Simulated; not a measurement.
# GeOCH5, r2SCAN: a self-consistent calculation at fixed positions

Program: an electronic-structure code (development build), plane waves with its own PAW datasets. The system is an isolated atom, molecule or cluster in a periodic box.

## Input

Lengths are in Å, energies in eV and positions fractional. Keys for the starting density, mixing and convergence are left out.

```yaml
crystal:
  lattice:
    - [11.099847, 0.0, 0.0]
    - [0.0, 10.950869, 0.0]
    - [0.0, 0.0, 11.80145]
  atoms:
    - { symbol: Ge, position: [0.620796239, 0.530370033, 0.445744616], spin: 1.0 }
    - { symbol: O, position: [0.525634788, 0.555474411, 0.571239086] }
    - { symbol: C, position: [0.434013923, 0.481896975, 0.575350294] }
    - { symbol: H, position: [0.587895803, 0.619415184, 0.354539092] }
    - { symbol: H, position: [0.609867714, 0.404709087, 0.405624589] }
    - { symbol: H, position: [0.381918662, 0.493863049, 0.497517028] }
    - { symbol: H, position: [0.464737737, 0.380584816, 0.574238663] }
    - { symbol: H, position: [0.379203761, 0.490777779, 0.645460908] }
kpoints:
  mp_grid: { grid: [1, 1, 1], shift: [0.0, 0.0, 0.0] }
magnetization:
  spin_polarized: true
scf:
  occupations: { method: fermi_dirac, width: 0.0308 }
hamiltonian:
  pseudopotentials: { kind: paw }
  xc: r2scan
basis:
  ecutwfc: 500
```

## Result

- Free energy: -5200.0860 eV per cell, -650.0108 eV per atom (its zero depends on the PAW datasets)
- Energy extrapolated to zero smearing: -5200.0860 eV per cell
- Valence electrons: 29
- k-points at the start of the run: 1
- Spin: collinear
- Total spin moment of the cell: about 1.0 μB

Electrons near each atom are the smooth valence density's integral over a sphere (radii in Å: Ge 1.40, O 0.95, C 1.06, H 0.66). The spheres may overlap, only waves up to 11 Å⁻¹ are summed, and the values aren't ionic charges. The spin moments are the program's own, from other spheres that don't overlap.

| Atom | Electrons | Spin moment, μB |
|---|---|---|
| Ge 1 | 13.51 | 0.04 |
| O 2 | 6.01 | 0.04 |
| C 3 | 5.14 | 0.00 |
| H 4 | 0.71 | 0.04 |
| H 5 | 0.73 | 0.03 |
| H 6 | 0.90 | 0.00 |
| H 7 | 0.82 | 0.00 |
| H 8 | 0.97 | 0.00 |

Long-wave Fourier components of the smooth valence density, as its integral over the cell times exp(-iG·r), in electrons:

| h k l | d, Å | Re | Im |
|---|---|---|---|
| 0 0 1 | 11.802 | -25.3 | -0.24 |
| 1 0 0 | 11.100 | -23.1 | 8.28 |
| 0 1 0 | 10.951 | -26.7 | 3.56 |
| 1 0 1 | 8.085 | 24.7 | -8.37 |
| 1 0 -1 | 8.085 | 15.6 | -6.76 |
| 0 1 1 | 8.027 | 24.1 | -2.94 |
| 0 1 -1 | 8.027 | 22.8 | -3.24 |
| 1 1 0 | 7.796 | 18.8 | -10.5 |
| 1 -1 0 | 7.796 | 23.6 | -4.78 |
| 1 1 1 | 6.505 | -21.0 | 10.6 |
| 1 1 -1 | 6.505 | -11.9 | 8.39 |
| 1 -1 1 | 6.505 | -24.4 | 5.06 |
| 1 -1 -1 | 6.505 | -16.8 | 4.10 |
| 0 0 2 | 5.901 | 16.4 | 0.71 |

This state isn't known to be the ground state.
